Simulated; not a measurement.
# Ni2B2Yb, PBE: a self-consistent calculation at fixed positions

Program: an electronic-structure code (development build), plane waves with its own PAW datasets. The cell is disordered. It was generated, and needn't be a real material.

## Input

Lengths are in Å, energies in eV and positions fractional. Keys for the starting density, mixing and convergence are left out.

```yaml
crystal:
  lattice:
    - [3.534696, 0.117226, 0.951069]
    - [0.090799, 3.989103, -0.318261]
    - [0.171916, 0.813311, 4.208276]
  atoms:
    - { symbol: Ni, position: [0.945764, 0.627233, 0.429716] }
    - { symbol: Ni, position: [0.549893, 0.028592, 0.62169] }
    - { symbol: B, position: [0.457872, 0.566804, 0.862595] }
    - { symbol: B, position: [0.452665, 0.475738, 0.407174] }
    - { symbol: Yb, position: [0.918235, 0.199871, 0.012372] }
kpoints:
  mp_grid: { grid: [5, 5, 5], shift: [0.0, 0.5, 0.5] }
magnetization:
  spin_polarized: false
scf:
  occupations: { method: fermi_dirac }
  lower_state_search: "off"
hamiltonian:
  pseudopotentials: { kind: paw }
  xc: pbe
basis:
  ecutwfc: 420
```

## Result

- Free energy: -25784.4661 eV per cell, -5156.8932 eV per atom (its zero depends on the PAW datasets)
- Energy extrapolated to zero smearing: -25784.3805 eV per cell
- Valence electrons: 66
- k-points at the start of the run: 63
- Spin: not polarised

Electrons near each atom are the smooth valence density's integral over a sphere (radii in Å: Ni 1.38, B 1.15, Yb 1.40). The spheres may overlap, only waves up to 11 Å⁻¹ are summed, and the values aren't ionic charges.

| Atom | Electrons |
|---|---|
| Ni 1 | 18.33 |
| Ni 2 | 18.29 |
| B 3 | 2.81 |
| B 4 | 3.06 |
| Yb 5 | 22.49 |

Long-wave Fourier components of the smooth valence density, as its integral over the cell times exp(-iG·r), in electrons:

| h k l | d, Å | Re | Im |
|---|---|---|---|
| 0 0 1 | 4.069 | -6.21 | 2.99 |
| 0 1 0 | 3.978 | 6.54 | -9.39 |
| 1 0 0 | 3.494 | 12.2 | 17.2 |
| 1 0 1 | 3.156 | 12.4 | -15.1 |
| 0 1 1 | 3.010 | 8.37 | -9.34 |
| 0 1 -1 | 2.704 | 0.00 | -32.9 |
| 1 -1 0 | 2.626 | -18.9 | 5.71 |
| 1 1 0 | 2.625 | -9.51 | 1.75 |
| 1 1 1 | 2.578 | 26.7 | -23.2 |
| 1 -1 1 | 2.378 | 4.97 | 16.7 |
| 1 0 -1 | 2.330 | 10.3 | 14.1 |
| 1 -1 -1 | 2.067 | 13.6 | 25.1 |
| 1 0 2 | 2.043 | 17.9 | 23.4 |
| 0 0 2 | 2.035 | 19.1 | -3.23 |

This state isn't known to be the ground state.
